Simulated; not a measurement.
# Ti2Ta2N2, a composed functional: a self-consistent calculation at fixed positions

Program: an electronic-structure code (development build), plane waves with its own PAW datasets. The cell is a known structure type with other elements put in, at an estimated volume. It was generated, and needn't be a real material.

## Input

Lengths are in Å, energies in eV and positions fractional. Keys for the starting density, mixing and convergence are left out.

```yaml
crystal:
  lattice:
    - [3.093552, 0.0, 0.0]
    - [0.0, 3.093552, 0.0]
    - [0.0, 0.0, 7.831776]
  atoms:
    - { symbol: Ti, position: [0.0, 0.5, 0.9], spin: 1.0 }
    - { symbol: Ti, position: [0.5, 0.0, 0.1], spin: 1.0 }
    - { symbol: Ta, position: [0.0, 0.5, 0.335] }
    - { symbol: Ta, position: [0.5, 0.0, 0.665] }
    - { symbol: "N", position: [0.0, 0.5, 0.617] }
    - { symbol: "N", position: [0.5, 0.0, 0.383] }
kpoints:
  mp_grid: { grid: [4, 4, 1], shift: [0, 0, 0] }
magnetization:
  spin_polarized: true
scf:
  occupations: { method: fermi_dirac }
hamiltonian:
  pseudopotentials: { kind: paw }
  xc:
    exchange: pbe
    correlation: pbe
    exx: { coeff: 0.184, omega: 0.283 }
total_charge: 2
basis:
  ecutwfc: 420
```

## Result

The hybrid ran on the mesh above. Its free energy and density were then corrected to a 6×6×3 mesh, by adding the change that a PBE run showed between the two meshes.

- Free energy: -25671.5302 eV per cell, -4278.5884 eV per atom (its zero depends on the PAW datasets)
- Valence electrons: 58
- k-points at the start of the run: 6
- Spin: collinear, with every site's spin moment under 0.01 μB

Electrons near each atom are the smooth valence density's integral over a sphere (radii in Å: Ti 1.40, Ta 1.40, N 1.02). The spheres may overlap, only waves up to 11 Å⁻¹ are summed, and the values aren't ionic charges.

| Atom | Electrons |
|---|---|
| Ti 1 | 10.89 |
| Ti 2 | 10.89 |
| Ta 3 | 11.06 |
| Ta 4 | 11.06 |
| N 5 | 4.97 |
| N 6 | 4.97 |

Long-wave Fourier components of the smooth valence density, as its integral over the cell times exp(-iG·r), in electrons:

| h k l | d, Å | Re | Im |
|---|---|---|---|
| 0 0 1 | 7.832 | -0.93 | 0.00 |
| 0 0 2 | 3.916 | -1.95 | 0.00 |
| 0 1 1 | 2.877 | 0.00 | -1.99 |
| 0 1 -1 | 2.877 | 0.00 | 1.99 |
| 1 0 1 | 2.877 | 0.00 | 1.99 |
| 1 0 -1 | 2.877 | 0.00 | -1.99 |
| 0 0 3 | 2.611 | 10.0 | 0.00 |
| 0 1 2 | 2.428 | 0.00 | -14.2 |
| 0 1 -2 | 2.428 | 0.00 | 14.2 |
| 1 0 2 | 2.428 | 0.00 | 14.2 |
| 1 0 -2 | 2.428 | 0.00 | -14.2 |
| 1 1 0 | 2.188 | -23.4 | 0.00 |
| 1 -1 0 | 2.188 | -23.4 | 0.00 |
| 1 1 1 | 2.107 | -0.93 | 0.00 |

This state isn't known to be the ground state.
